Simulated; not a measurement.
# ZnAgF3, HSE06 with spin-orbit coupling: a self-consistent calculation at fixed positions

Program: an electronic-structure code (development build), plane waves with its own PAW datasets. The cell matches entry 4119063 of the Crystallography Open Database, at 0.994 times its volume per atom.

## Input

Lengths are in Å, energies in eV and positions fractional. Keys for the starting density, mixing and convergence are left out.

```yaml
crystal:
  lattice:
    - [3.882141, 0.0, 0.0]
    - [0.0, 3.882141, 0.0]
    - [0.0, 0.0, 3.882141]
  atoms:
    - { symbol: Zn, position: [0.5, 0.5, 0.5] }
    - { symbol: Ag, position: [0.0, 0.0, 0.0] }
    - { symbol: F, position: [0.5, 0.5, 0.0] }
    - { symbol: F, position: [0.0, 0.5, 0.5] }
    - { symbol: F, position: [0.5, 0.0, 0.5] }
kpoints:
  mp_grid: { grid: [3, 3, 3], shift: [0, 0, 0] }
magnetization:
  noncollinear: true
  spin_orbit: true
scf:
  occupations: { method: fermi_dirac }
hamiltonian:
  pseudopotentials: { kind: paw_fr }
  xc: hse06
basis:
  ecutwfc: 420
```

## Result

The hybrid ran on the mesh above. Its free energy and density were then corrected to a 5×5×5 mesh, by adding the change that a PBE run showed between the two meshes.

- Free energy: -13336.3303 eV per cell, -2667.2661 eV per atom (its zero depends on the PAW datasets)
- Valence electrons: 52
- k-points at the start of the run: 4
- Spin: spinor wavefunctions, with every site's spin moment under 0.01 μB

Electrons near each atom are the smooth valence density's integral over a sphere (radii in Å: Zn 1.40, Ag 1.40, F 0.96). The spheres may overlap, only waves up to 11 Å⁻¹ are summed, and the values aren't ionic charges.

| Atom | Electrons |
|---|---|
| Zn 1 | 12.28 |
| Ag 2 | 17.71 |
| F 3 | 6.79 |
| F 4 | 6.79 |
| F 5 | 6.79 |

Long-wave Fourier components of the smooth valence density, as its integral over the cell times exp(-iG·r), in electrons:

| h k l | d, Å | Re | Im |
|---|---|---|---|
| 0 0 1 | 3.882 | -0.84 | 0.00 |
| 0 1 0 | 3.882 | -0.84 | 0.00 |
| 1 0 0 | 3.882 | -0.84 | 0.00 |
| 0 1 1 | 2.745 | 14.7 | 0.00 |
| 0 1 -1 | 2.745 | 14.7 | 0.00 |
| 1 0 1 | 2.745 | 14.7 | 0.00 |
| 1 0 -1 | 2.745 | 14.7 | 0.00 |
| 1 1 0 | 2.745 | 14.7 | 0.00 |
| 1 -1 0 | 2.745 | 14.7 | 0.00 |
| 1 1 1 | 2.241 | 16.2 | 0.00 |
| 1 1 -1 | 2.241 | 16.2 | 0.00 |
| 1 -1 1 | 2.241 | 16.2 | 0.00 |
| 1 -1 -1 | 2.241 | 16.2 | 0.00 |
| 0 0 2 | 1.941 | 26.2 | 0.00 |

This state isn't known to be the ground state.
